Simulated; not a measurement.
# Fe2Cl2O2, PBE +U: a self-consistent calculation at fixed positions

Program: an electronic-structure code (development build), plane waves with its own PAW datasets. The cell matches entry 2106381 of the Crystallography Open Database, at 1.033 times its volume per atom.

## Input

Lengths are in Å, energies in eV and positions fractional. Keys for the starting density, mixing and convergence are left out.

```yaml
crystal:
  lattice:
    - [3.82075254, 0.0, 0.0]
    - [0.0, 8.00235393, 0.0]
    - [0.0, 0.0, 3.33759917]
  atoms:
    - { symbol: Fe, position: [0.25, 0.11568, 0.75], spin: -0.07 }
    - { symbol: Fe, position: [0.75, 0.88432, 0.25], spin: 0.07 }
    - { symbol: Cl, position: [0.25, 0.33003, 0.25], spin: 0.6 }
    - { symbol: Cl, position: [0.75, 0.66997, 0.75], spin: 0.6 }
    - { symbol: O, position: [0.25, 0.95168, 0.25], spin: 0.6 }
    - { symbol: O, position: [0.75, 0.04832, 0.75], spin: 0.6 }
kpoints:
  mp_grid: { grid: [5, 3, 5], shift: [0.0, 0.0, 0.0] }
magnetization:
  spin_polarized: true
scf:
  occupations: { method: methfessel_paxton, width: 0.0488 }
hamiltonian:
  pseudopotentials: { kind: paw }
  xc: pbe
  hubbard:
    projectors: all-electron-ortho-atomic
    sites: [{ species: Fe, l: d, u_eff: 2.32 }]
basis:
  ecutwfc: 420
```

## Result

- Free energy: -12253.8099 eV per cell, -2042.3016 eV per atom (its zero depends on the PAW datasets)
- Valence electrons: 58
- Spin: collinear
- Total spin moment of the cell: about 0.0 μB

Electrons near each atom are the smooth valence density's integral over a sphere (radii in Å: Fe 1.40, Cl 1.28, O 0.95). The spheres may overlap, only waves up to 11 Å⁻¹ are summed, and the values aren't ionic charges. The spin moments are the program's own, from other spheres that don't overlap.

| Atom | Electrons | Spin moment, μB |
|---|---|---|
| Fe 1 | 15.49 | -3.78 |
| Fe 2 | 15.49 | 3.78 |
| Cl 3 | 6.22 | -0.19 |
| Cl 4 | 6.22 | 0.19 |
| O 5 | 5.70 | 0.02 |
| O 6 | 5.70 | -0.02 |

Long-wave Fourier components of the smooth valence density, as its integral over the cell times exp(-iG·r), in electrons:

| h k l | d, Å | Re | Im |
|---|---|---|---|
| 0 1 0 | 8.002 | 27.2 | 0.00 |
| 0 2 0 | 4.001 | 6.25 | 0.00 |
| 1 1 0 | 3.448 | -20.2 | 0.00 |
| 1 -1 0 | 3.448 | 20.2 | 0.00 |
| 0 1 1 | 3.080 | 11.3 | 0.00 |
| 0 1 -1 | 3.080 | -11.3 | 0.00 |
| 1 2 0 | 2.763 | -11.2 | 0.00 |
| 1 -2 0 | 2.763 | 11.2 | 0.00 |
| 0 3 0 | 2.667 | -1.08 | 0.00 |
| 0 2 1 | 2.563 | 29.2 | 0.00 |
| 0 2 -1 | 2.563 | -29.2 | 0.00 |
| 1 0 1 | 2.514 | 7.02 | 0.00 |
| 1 0 -1 | 2.514 | -7.02 | 0.00 |
| 1 1 1 | 2.398 | 9.53 | 0.00 |

This state isn't known to be the ground state.
